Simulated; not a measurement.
# Au2Se6Cs2, r2SCAN: a self-consistent calculation at fixed positions

Program: an electronic-structure code (development build), plane waves with its own PAW datasets. The cell is a known structure type with other elements put in, at an estimated volume. It was generated, and needn't be a real material.

## Input

Lengths are in Å, energies in eV and positions fractional. Keys for the starting density, mixing and convergence are left out.

```yaml
crystal:
  lattice:
    - [0.0, 7.551467, 0.0]
    - [7.551467, 0.0, 0.0]
    - [3.775733, 3.775733, -5.511367]
  atoms:
    - { symbol: Au, position: [0.0, 0.0, 0.0] }
    - { symbol: Au, position: [0.5, 0.5, 0.0] }
    - { symbol: Se, position: [0.2258, 0.2258, 0.0] }
    - { symbol: Se, position: [0.2258, 0.7742, 0.0] }
    - { symbol: Se, position: [0.7742, 0.7742, 0.0] }
    - { symbol: Se, position: [0.7742, 0.2258, 0.0] }
    - { symbol: Se, position: [0.7139, 0.7139, 0.5722] }
    - { symbol: Se, position: [0.2861, 0.2861, 0.4278] }
    - { symbol: Cs, position: [0.75, 0.25, 0.5] }
    - { symbol: Cs, position: [0.25, 0.75, 0.5] }
kpoints:
  mp_grid: { grid: [3, 3, 3], shift: [0.0, 0.0, 0.0] }
magnetization:
  spin_polarized: false
scf:
  occupations: { method: methfessel_paxton, width: 0.0268 }
  lower_state_search: "off"
hamiltonian:
  pseudopotentials: { kind: paw }
  xc: r2scan
basis:
  ecutwfc: 500
```

## Result

- Free energy: -70568.3233 eV per cell, -7056.8323 eV per atom (its zero depends on the PAW datasets)
- Energy extrapolated to zero smearing: -70568.3221 eV per cell
- Valence electrons: 152
- k-points at the start of the run: 6
- Spin: not polarised

Electrons near each atom are the smooth valence density's integral over a sphere (radii in Å: Au 1.40, Se 1.40, Cs 1.40). The spheres may overlap, only waves up to 11 Å⁻¹ are summed, and the values aren't ionic charges.

| Atom | Electrons |
|---|---|
| Au 1 | 18.11 |
| Au 2 | 17.92 |
| Se 3 | 14.86 |
| Se 4 | 14.86 |
| Se 5 | 14.86 |
| Se 6 | 14.86 |
| Se 7 | 14.93 |
| Se 8 | 14.93 |
| Cs 9 | 6.68 |
| Cs 10 | 6.68 |

Long-wave Fourier components of the smooth valence density, as the integral over the cell of the density times exp(-iG·r), in electrons:

| h k l | d, Å | Re | Im |
|---|---|---|---|
| 0 1 0 | 6.230 | 2.24 | 0.00 |
| 0 1 1 | 6.230 | 2.24 | 0.00 |
| 1 0 0 | 6.230 | 2.24 | 0.00 |
| 1 0 1 | 6.230 | 2.24 | 0.00 |
| 0 0 1 | 5.511 | 50.8 | 0.00 |
| 1 -1 0 | 5.340 | 49.1 | 0.00 |
| 1 1 1 | 5.340 | 49.1 | 0.00 |
| 1 1 0 | 3.835 | 15.3 | 0.00 |
| 1 1 2 | 3.835 | 15.3 | 0.00 |
| 1 -1 1 | 3.835 | 15.3 | 0.00 |
| 1 -1 -1 | 3.835 | 15.3 | 0.00 |
| 0 2 1 | 3.776 | 13.7 | 0.00 |
| 2 0 1 | 3.776 | 13.7 | 0.00 |
| 0 1 2 | 3.304 | 21.4 | 0.00 |

This state isn't known to be the ground state.
